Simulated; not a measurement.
# V2F6Br, PBE: a self-consistent calculation at fixed positions

Program: an electronic-structure code (development build), plane waves with its own PAW datasets. The cell is a crystal's, with a point defect. It was generated, and needn't be a real material.

## Input

Lengths are in Å, energies in eV and positions fractional. Keys for the starting density, mixing and convergence are left out.

```yaml
crystal:
  lattice:
    - [5.908627, 0.040823, -0.038106]
    - [-2.918959, 4.953351, 0.140613]
    - [-2.975557, 1.759166, 5.014127]
  atoms:
    - { symbol: V, position: [0.995466, 0.000135, 0.996598], spin: 2.0 }
    - { symbol: V, position: [0.499281, 0.50653, 0.499839], spin: 2.0 }
    - { symbol: F, position: [0.655287, 0.748581, 0.758385] }
    - { symbol: F, position: [0.252656, 0.151111, 0.746082] }
    - { symbol: F, position: [0.852845, 0.348243, 0.753056] }
    - { symbol: F, position: [0.350927, 0.255761, 0.246045] }
    - { symbol: F, position: [0.751225, 0.848809, 0.251131] }
    - { symbol: F, position: [0.146388, 0.647575, 0.245172] }
    - { symbol: Br, position: [0.157539, 0.721109, 0.761465] }
kpoints:
  mp_grid: { grid: [4, 4, 4], shift: [0.5, 0.5, 0.0] }
magnetization:
  spin_polarized: true
scf:
  occupations: { method: fermi_dirac }
hamiltonian:
  pseudopotentials: { kind: paw }
  xc: pbe
total_charge: 1
basis:
  ecutwfc: 420
```

## Result

- Free energy: -13462.1419 eV per cell, -1495.7935 eV per atom (its zero depends on the PAW datasets)
- Energy extrapolated to zero smearing: -13462.0125 eV per cell
- Valence electrons: 74
- k-points at the start of the run: 32
- Spin: collinear
- Total spin moment of the cell: about 4.0 μB

Electrons near each atom are the smooth valence density's integral over a sphere (radii in Å: V 1.40, F 0.96, Br 1.40). The spheres may overlap, only waves up to 11 Å⁻¹ are summed, and the values aren't ionic charges. The spin moments are the program's own, from other spheres that don't overlap.

| Atom | Electrons | Spin moment, μB |
|---|---|---|
| V 1 | 11.54 | 1.71 |
| V 2 | 11.50 | 1.75 |
| F 3 | 6.61 | -0.05 |
| F 4 | 6.62 | -0.02 |
| F 5 | 6.65 | -0.01 |
| F 6 | 6.59 | -0.05 |
| F 7 | 6.61 | -0.04 |
| F 8 | 6.62 | -0.04 |
| Br 9 | 5.82 | -0.02 |

Long-wave Fourier components of the smooth valence density, as its integral over the cell times exp(-iG·r), in electrons:

| h k l | d, Å | Re | Im |
|---|---|---|---|
| 0 0 1 | 4.950 | 0.95 | 4.67 |
| 1 0 0 | 4.853 | 2.85 | -3.53 |
| 1 -1 -1 | 4.832 | -2.28 | 3.92 |
| 0 1 0 | 4.644 | -1.20 | 5.06 |
| 0 1 1 | 4.226 | 22.3 | -0.03 |
| 1 0 -1 | 4.184 | 23.5 | -2.23 |
| 1 -1 0 | 4.104 | 23.4 | -0.91 |
| 1 -1 -2 | 3.044 | 12.2 | 1.44 |
| 1 0 1 | 3.023 | 11.8 | 1.96 |
| 2 -1 -1 | 2.954 | 3.51 | 3.19 |
| 1 1 0 | 2.907 | 3.69 | 2.39 |
| 0 1 -1 | 2.906 | 11.5 | 0.12 |
| 1 -2 -1 | 2.872 | 4.27 | 1.54 |
| 0 1 2 | 2.606 | -0.25 | -1.33 |

This state isn't known to be the ground state.
